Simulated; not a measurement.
# Ni4Sb4S4, PBE: a self-consistent calculation at fixed positions

Program: an electronic-structure code (development build), plane waves with its own PAW datasets. The cell is a slab in vacuum. It was generated, and needn't be a real material.

## Input

Lengths are in Å, energies in eV and positions fractional. Keys for the starting density, mixing and convergence are left out.

```yaml
crystal:
  lattice:
    - [5.811517, 0.0, 0.0]
    - [-0.114466, -5.807555, 0.0]
    - [0.0, 0.0, 18.515962]
  atoms:
    - { symbol: Ni, position: [0.988076, 0.992199, 0.0706] }
    - { symbol: Ni, position: [0.012631, 0.527483, 0.229617] }
    - { symbol: Ni, position: [0.519717, 0.496159, 0.082098] }
    - { symbol: Ni, position: [0.481215, 0.032172, 0.242874] }
    - { symbol: Sb, position: [0.638027, 0.633882, 0.271209] }
    - { symbol: Sb, position: [0.386991, 0.872233, 0.114676] }
    - { symbol: Sb, position: [0.885649, 0.134266, 0.191257] }
    - { symbol: Sb, position: [0.12083, 0.387661, 0.041411] }
    - { symbol: S, position: [0.378243, 0.381175, 0.197362] }
    - { symbol: S, position: [0.638828, 0.120842, 0.03592] }
    - { symbol: S, position: [0.137994, 0.901618, 0.270686] }
    - { symbol: S, position: [0.892184, 0.637357, 0.115499] }
kpoints:
  mp_grid: { grid: [3, 3, 1], shift: [0.0, 0.0, 0.0] }
magnetization:
  spin_polarized: false
scf:
  occupations: { method: fermi_dirac, width: 0.0879 }
  lower_state_search: "off"
hamiltonian:
  pseudopotentials: { kind: paw }
  xc: pbe
basis:
  ecutwfc: 420
```

## Result

- Free energy: -52905.7084 eV per cell, -4408.8090 eV per atom (its zero depends on the PAW datasets)
- Energy extrapolated to zero smearing: -52905.6058 eV per cell
- Valence electrons: 156
- k-points at the start of the run: 5
- Spin: not polarised

Electrons near each atom are the smooth valence density's integral over a sphere (radii in Å: Ni 1.38, Sb 1.40, S 1.32). The spheres may overlap, only waves up to 11 Å⁻¹ are summed, and the values aren't ionic charges.

| Atom | Electrons |
|---|---|
| Ni 1 | 17.96 |
| Ni 2 | 17.85 |
| Ni 3 | 17.77 |
| Ni 4 | 17.89 |
| Sb 5 | 13.13 |
| Sb 6 | 13.18 |
| Sb 7 | 13.19 |
| Sb 8 | 13.16 |
| S 9 | 5.43 |
| S 10 | 5.33 |
| S 11 | 5.39 |
| S 12 | 5.50 |

Long-wave Fourier components of the smooth valence density, as its integral over the cell times exp(-iG·r), in electrons:

| h k l | d, Å | Re | Im |
|---|---|---|---|
| 0 0 1 | 18.516 | 74.6 | -110 |
| 0 0 2 | 9.258 | -28.1 | -70.6 |
| 0 0 3 | 6.172 | -9.87 | -2.89 |
| 1 0 0 | 5.810 | 1.35 | 0.74 |
| 0 1 0 | 5.808 | -0.15 | 0.66 |
| 1 0 1 | 5.544 | 10.2 | -2.33 |
| 1 0 -1 | 5.544 | 2.35 | -7.51 |
| 0 1 1 | 5.541 | 5.40 | -8.00 |
| 0 1 -1 | 5.541 | -5.29 | -5.93 |
| 1 0 2 | 4.921 | 3.40 | -13.0 |
| 1 0 -2 | 4.921 | 10.5 | -4.59 |
| 0 1 2 | 4.920 | -5.36 | -12.0 |
| 0 1 -2 | 4.920 | 1.65 | -6.40 |
| 0 0 4 | 4.629 | 27.6 | -28.5 |

This state isn't known to be the ground state.
